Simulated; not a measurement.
# Ni4CeCd, r2SCAN: a self-consistent calculation at fixed positions

Program: an electronic-structure code (development build), plane waves with its own PAW datasets. The cell matches entry 7222711 of the Crystallography Open Database, at 1.007 times its volume per atom.

## Input

Lengths are in Å, energies in eV and positions fractional. Keys for the starting density, mixing and convergence are left out.

```yaml
crystal:
  lattice:
    - [0.0, 3.542952, 3.542952]
    - [3.542952, 0.0, 3.542952]
    - [3.542952, 3.542952, 0.0]
  atoms:
    - { symbol: Ni, position: [0.62567, 0.62567, 0.62567] }
    - { symbol: Ni, position: [0.12299, 0.62567, 0.62567] }
    - { symbol: Ni, position: [0.62567, 0.62567, 0.12299] }
    - { symbol: Ni, position: [0.62567, 0.12299, 0.62567] }
    - { symbol: Ce, position: [0.25, 0.25, 0.25] }
    - { symbol: Cd, position: [0.0, 0.0, 0.0] }
kpoints:
  mp_grid: { grid: [5, 5, 5], shift: [0.0, 0.0, 0.0] }
magnetization:
  spin_polarized: false
scf:
  occupations: { method: tetrahedron }
  lower_state_search: standard
hamiltonian:
  pseudopotentials: { kind: paw }
  xc: r2scan
basis:
  ecutwfc: 500
```

## Result

- Free energy: -38240.8250 eV per cell, -6373.4708 eV per atom (its zero depends on the PAW datasets)
- Valence electrons: 104
- k-points at the start of the run: 10
- Spin: not polarised

Electrons near each atom are the smooth valence density's integral over a sphere (radii in Å: Ni 1.38, Ce 1.40, Cd 1.40). The spheres may overlap, only waves up to 11 Å⁻¹ are summed, and the values aren't ionic charges.

| Atom | Electrons |
|---|---|
| Ni 1 | 17.79 |
| Ni 2 | 17.79 |
| Ni 3 | 17.79 |
| Ni 4 | 17.79 |
| Ce 5 | 9.32 |
| Cd 6 | 18.77 |

Long-wave Fourier components of the smooth valence density, as the integral over the cell of the density times exp(-iG·r), in electrons:

| h k l | d, Å | Re | Im |
|---|---|---|---|
| 0 0 1 | 4.091 | -5.59 | 15.1 |
| 0 1 0 | 4.091 | -5.59 | 15.1 |
| 1 0 0 | 4.091 | -5.59 | 15.1 |
| 1 1 1 | 4.091 | -5.59 | -15.1 |
| 0 1 1 | 3.543 | 8.56 | 0.00 |
| 1 0 1 | 3.543 | 8.56 | 0.00 |
| 1 1 0 | 3.543 | 8.56 | 0.00 |
| 0 1 -1 | 2.505 | 14.8 | 0.00 |
| 1 0 -1 | 2.505 | 14.8 | 0.00 |
| 1 1 2 | 2.505 | 14.8 | 0.00 |
| 1 2 1 | 2.505 | 14.8 | 0.00 |
| 1 -1 0 | 2.505 | 14.8 | 0.00 |
| 2 1 1 | 2.505 | 14.8 | 0.00 |
| 0 1 2 | 2.136 | 25.7 | 17.4 |

This state isn't known to be the ground state. Spin polarisation was switched off, and a magnetic state may lie much lower.
